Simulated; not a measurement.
# Dy4Pd6, r2SCAN: a self-consistent calculation at fixed positions

Program: an electronic-structure code (development build), plane waves with its own PAW datasets. The cell is a known structure type with other elements put in, then strained and with its atoms displaced. It was generated, and needn't be a real material.

## Input

Lengths are in Å, energies in eV and positions fractional. Keys for the starting density, mixing and convergence are left out.

```yaml
crystal:
  lattice:
    - [7.492598, -0.12701, 0.028386]
    - [-0.12701, 7.425559, 0.026381]
    - [0.013394, 0.012448, 3.49395]
  atoms:
    - { symbol: Dy, position: [0.172566, 0.675874, 0.50007] }
    - { symbol: Dy, position: [0.325503, 0.166081, 0.505148] }
    - { symbol: Dy, position: [0.828268, 0.332842, 0.49482] }
    - { symbol: Dy, position: [0.669059, 0.821199, 0.497308] }
    - { symbol: Pd, position: [0.998475, 0.001335, 0.001527] }
    - { symbol: Pd, position: [0.504819, 0.498013, 0.000271] }
    - { symbol: Pd, position: [0.367035, 0.875101, 0.008451] }
    - { symbol: Pd, position: [0.130192, 0.368375, 0.992992] }
    - { symbol: Pd, position: [0.621522, 0.125009, 0.995789] }
    - { symbol: Pd, position: [0.873018, 0.628922, 0.987218] }
kpoints:
  mp_grid: { grid: [3, 3, 5], shift: [0.0, 0.0, 0.5] }
magnetization:
  spin_polarized: false
scf:
  occupations: { method: fermi_dirac, width: 0.0905 }
  lower_state_search: standard
hamiltonian:
  pseudopotentials: { kind: paw }
  xc: r2scan
basis:
  ecutwfc: 500
```

## Result

- Free energy: -84375.6138 eV per cell, -8437.5614 eV per atom (its zero depends on the PAW datasets)
- Energy extrapolated to zero smearing: -84375.0833 eV per cell
- Valence electrons: 188
- k-points at the start of the run: 23
- Spin: not polarised

Electrons near each atom are the smooth valence density's integral over a sphere (radii in Å: Dy 1.40, Pd 1.40). The spheres may overlap, only waves up to 11 Å⁻¹ are summed, and the values aren't ionic charges.

| Atom | Electrons |
|---|---|
| Dy 1 | 17.99 |
| Dy 2 | 17.98 |
| Dy 3 | 17.97 |
| Dy 4 | 17.95 |
| Pd 5 | 17.23 |
| Pd 6 | 17.23 |
| Pd 7 | 17.60 |
| Pd 8 | 17.52 |
| Pd 9 | 17.54 |
| Pd 10 | 17.56 |

Long-wave Fourier components of the smooth valence density, as its integral over the cell times exp(-iG·r), in electrons:

| h k l | d, Å | Re | Im |
|---|---|---|---|
| 1 0 0 | 7.489 | -0.25 | -0.74 |
| 0 1 0 | 7.422 | 0.62 | 0.60 |
| 1 -1 0 | 5.364 | -13.1 | -2.82 |
| 1 1 0 | 5.184 | -14.2 | -2.65 |
| 2 0 0 | 3.745 | -7.07 | -1.08 |
| 0 2 0 | 3.711 | -6.76 | -0.35 |
| 0 0 1 | 3.494 | 22.5 | 0.90 |
| 2 -1 0 | 3.390 | -3.10 | 1.88 |
| 1 -2 0 | 3.371 | 2.34 | -0.14 |
| 2 1 0 | 3.298 | 3.88 | -0.29 |
| 1 2 0 | 3.281 | -4.32 | 1.07 |
| 1 0 1 | 3.176 | -0.15 | 0.82 |
| 0 1 1 | 3.170 | 1.29 | -2.31 |
| 1 0 -1 | 3.157 | -0.03 | -0.93 |

This state isn't known to be the ground state.
